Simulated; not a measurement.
# Se6CdAuZn, r2SCAN with spin-orbit coupling: a self-consistent calculation at fixed positions

Program: an electronic-structure code (development build), plane waves with its own PAW datasets. The cell is a crystal's, with a point defect. It was generated, and needn't be a real material.

## Input

Lengths are in Å, energies in eV and positions fractional. Keys for the starting density, mixing and convergence are left out.

```yaml
crystal:
  lattice:
    - [6.502737, 0.095218, 0.03115]
    - [-3.168907, 5.532091, -0.024513]
    - [-3.194468, 1.802546, 6.064875]
  atoms:
    - { symbol: Se, position: [0.270544, 0.103655, 0.758953] }
    - { symbol: Se, position: [0.880169, 0.395211, 0.759029] }
    - { symbol: Se, position: [0.599372, 0.765048, 0.747664] }
    - { symbol: Se, position: [0.763796, 0.964417, 0.24573] }
    - { symbol: Se, position: [0.092407, 0.602272, 0.241738] }
    - { symbol: Se, position: [0.405916, 0.265342, 0.216855] }
    - { symbol: Cd, position: [0.534018, 0.496206, 0.493948] }
    - { symbol: Au, position: [0.969396, 0.978858, 0.966436] }
    - { symbol: Zn, position: [0.974913, 0.288557, 0.544021] }
kpoints:
  mp_grid: { grid: [4, 4, 3], shift: [0.5, 0.5, 0.5] }
magnetization:
  noncollinear: true
  spin_orbit: true
scf:
  occupations: { method: fermi_dirac, width: 0.1202 }
hamiltonian:
  pseudopotentials: { kind: paw_fr }
  xc: r2scan
basis:
  ecutwfc: 500
```

## Result

- Free energy: -57568.5719 eV per cell, -6396.5080 eV per atom (its zero depends on the PAW datasets)
- Energy extrapolated to zero smearing: -57568.3773 eV per cell
- Valence electrons: 147
- k-points at the start of the run: 24
- Spin: spinor wavefunctions, with every site's spin moment under 0.01 μB

Electrons near each atom are the smooth valence density's integral over a sphere (radii in Å: Se 1.40, Cd 1.40, Au 1.40, Zn 1.40). The spheres may overlap, only waves up to 11 Å⁻¹ are summed, and the values aren't ionic charges.

| Atom | Electrons |
|---|---|
| Se 1 | 14.98 |
| Se 2 | 15.12 |
| Se 3 | 14.96 |
| Se 4 | 14.72 |
| Se 5 | 14.98 |
| Se 6 | 14.76 |
| Cd 7 | 18.89 |
| Au 8 | 17.95 |
| Zn 9 | 11.54 |

Long-wave Fourier components of the smooth valence density, as its integral over the cell times exp(-iG·r), in electrons:

| h k l | d, Å | Re | Im |
|---|---|---|---|
| 0 0 1 | 6.083 | -6.37 | 6.02 |
| 1 0 0 | 5.442 | 7.53 | 10.7 |
| 0 1 0 | 5.339 | -1.50 | -13.9 |
| 1 -1 -1 | 5.292 | 3.17 | -9.73 |
| 1 0 -1 | 4.814 | 26.3 | -6.31 |
| 1 -1 0 | 4.760 | 26.8 | 6.51 |
| 0 1 1 | 4.752 | 36.4 | 11.8 |
| 1 0 1 | 3.571 | 12.1 | -1.77 |
| 0 1 -1 | 3.537 | 26.1 | 4.58 |
| 1 -1 -2 | 3.506 | 21.5 | -2.22 |
| 1 1 0 | 3.269 | -3.32 | -3.39 |
| 2 -1 -1 | 3.250 | -3.34 | -14.1 |
| 1 -2 -1 | 3.188 | -6.28 | -6.88 |
| 1 -1 1 | 3.063 | 2.20 | -3.79 |

This state isn't known to be the ground state.
